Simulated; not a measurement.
# Ni5Yb, a composed functional: a self-consistent calculation at fixed positions

Program: an electronic-structure code (development build), plane waves with its own PAW datasets. The cell matches entry 1537958 of the Crystallography Open Database, at 0.972 times its volume per atom.

## Input

Lengths are in Å, energies in eV and positions fractional. Keys for the starting density, mixing and convergence are left out.

```yaml
crystal:
  lattice:
    - [4.80109315, 0.0, 0.0]
    - [-2.40054658, 4.15787346, 0.0]
    - [0.0, 0.0, 3.92447516]
  atoms:
    - { symbol: Ni, position: [0.5, 0.0, 0.5] }
    - { symbol: Ni, position: [0.5, 0.5, 0.5] }
    - { symbol: Ni, position: [0.0, 0.5, 0.5] }
    - { symbol: Yb, position: [0.0, 0.0, 0.0] }
    - { symbol: Ni, position: [0.3333, 0.6667, 0.0] }
    - { symbol: Ni, position: [0.6666, 0.3333, 0.0] }
kpoints:
  mp_grid: { grid: [4, 4, 5], shift: [0.0, 0.0, 0.0] }
magnetization:
  spin_polarized: false
scf:
  occupations: { method: fermi_dirac }
  lower_state_search: "off"
hamiltonian:
  pseudopotentials: { kind: paw }
  xc: { exchange: { rpw86: 0.5, slater: 0.5 }, correlation: lda }
basis:
  ecutwfc: 420
```

## Result

- Free energy: -42931.7055 eV per cell, -7155.2842 eV per atom (its zero depends on the PAW datasets)
- Energy extrapolated to zero smearing: -42931.4820 eV per cell
- Valence electrons: 114
- k-points at the start of the run: 21
- Spin: not polarised

Electrons near each atom are the smooth valence density's integral over a sphere (radii in Å: Ni 1.38, Yb 1.40). The spheres may overlap, only waves up to 11 Å⁻¹ are summed, and the values aren't ionic charges.

| Atom | Electrons |
|---|---|
| Ni 1 | 17.94 |
| Ni 2 | 17.94 |
| Ni 3 | 17.94 |
| Yb 4 | 22.31 |
| Ni 5 | 17.94 |
| Ni 6 | 17.94 |

Long-wave Fourier components of the smooth valence density, as its integral over the cell times exp(-iG·r), in electrons:

| h k l | d, Å | Re | Im |
|---|---|---|---|
| 0 1 0 | 4.158 | -11.6 | 0.00 |
| 1 0 0 | 4.158 | -11.6 | 0.00 |
| 1 -1 0 | 4.158 | -11.6 | 0.00 |
| 0 0 1 | 3.925 | 3.70 | 0.00 |
| 0 1 1 | 2.854 | 15.9 | 0.00 |
| 0 1 -1 | 2.854 | 15.9 | 0.00 |
| 1 0 1 | 2.854 | 15.9 | 0.00 |
| 1 0 -1 | 2.854 | 15.9 | 0.00 |
| 1 -1 1 | 2.854 | 15.9 | 0.00 |
| 1 -1 -1 | 2.854 | 15.9 | 0.00 |
| 1 1 0 | 2.401 | 26.0 | 0.01 |
| 1 -2 0 | 2.401 | 26.0 | 0.01 |
| 2 -1 0 | 2.401 | 26.0 | 0.02 |
| 0 2 0 | 2.079 | 33.9 | 0.00 |

This state isn't known to be the ground state.
